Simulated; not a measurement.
# N2Al2, PBE: a self-consistent calculation at fixed positions

Program: an electronic-structure code (development build), plane waves with its own PAW datasets. The cell is strained, with displaced atoms. It was generated, and needn't be a real material.

## Input

Lengths are in Å, energies in eV and positions fractional. Keys for the starting density, mixing and convergence are left out.

```yaml
crystal:
  lattice:
    - [1.505914, 2.766287, -0.133718]
    - [-1.675326, 2.864097, -0.0093]
    - [-0.199688, -0.132524, 4.899066]
  atoms:
    - { symbol: "N", position: [0.658305, 0.645344, 0.385675] }
    - { symbol: "N", position: [0.334619, 0.366382, 0.91971] }
    - { symbol: Al, position: [0.732718, 0.632872, 0.955009] }
    - { symbol: Al, position: [0.33728, 0.359098, 0.530929] }
kpoints:
  mp_grid: { grid: [7, 6, 4], shift: [0.5, 0.5, 0.0] }
magnetization:
  spin_polarized: false
scf:
  occupations: { method: fermi_dirac }
  lower_state_search: "off"
hamiltonian:
  pseudopotentials: { kind: paw }
  xc: pbe
basis:
  ecutwfc: 420
```

## Result

- Free energy: -1846.5589 eV per cell, -461.6397 eV per atom (its zero depends on the PAW datasets)
- Energy extrapolated to zero smearing: -1846.5589 eV per cell
- Valence electrons: 16
- k-points at the start of the run: 84
- Spin: not polarised

Electrons near each atom are the smooth valence density's integral over a sphere (radii in Å: N 1.02, Al 1.40). The spheres may overlap, only waves up to 11 Å⁻¹ are summed, and the values aren't ionic charges.

| Atom | Electrons |
|---|---|
| N 1 | 4.97 |
| N 2 | 5.23 |
| Al 3 | 3.52 |
| Al 4 | 3.16 |

Long-wave Fourier components of the smooth valence density, as its integral over the cell times exp(-iG·r), in electrons:

| h k l | d, Å | Re | Im |
|---|---|---|---|
| 0 0 1 | 4.882 | 0.45 | -0.12 |
| 0 1 0 | 2.839 | -4.92 | 0.10 |
| 1 1 0 | 2.808 | -2.50 | 0.16 |
| 1 0 0 | 2.687 | -3.52 | -0.12 |
| 0 1 1 | 2.504 | 2.22 | -3.39 |
| 1 1 -1 | 2.495 | 3.12 | 4.26 |
| 1 0 -1 | 2.456 | -2.89 | -4.12 |
| 0 0 2 | 2.441 | 2.17 | 5.35 |
| 0 1 -1 | 2.407 | -2.89 | -3.49 |
| 1 1 1 | 2.377 | -3.14 | 4.30 |
| 1 0 1 | 2.264 | 2.43 | -3.31 |
| 1 0 -2 | 1.900 | -0.54 | 1.13 |
| 1 1 -2 | 1.896 | -0.41 | 1.73 |
| 0 1 2 | 1.894 | -0.96 | -2.77 |

This state isn't known to be the ground state.
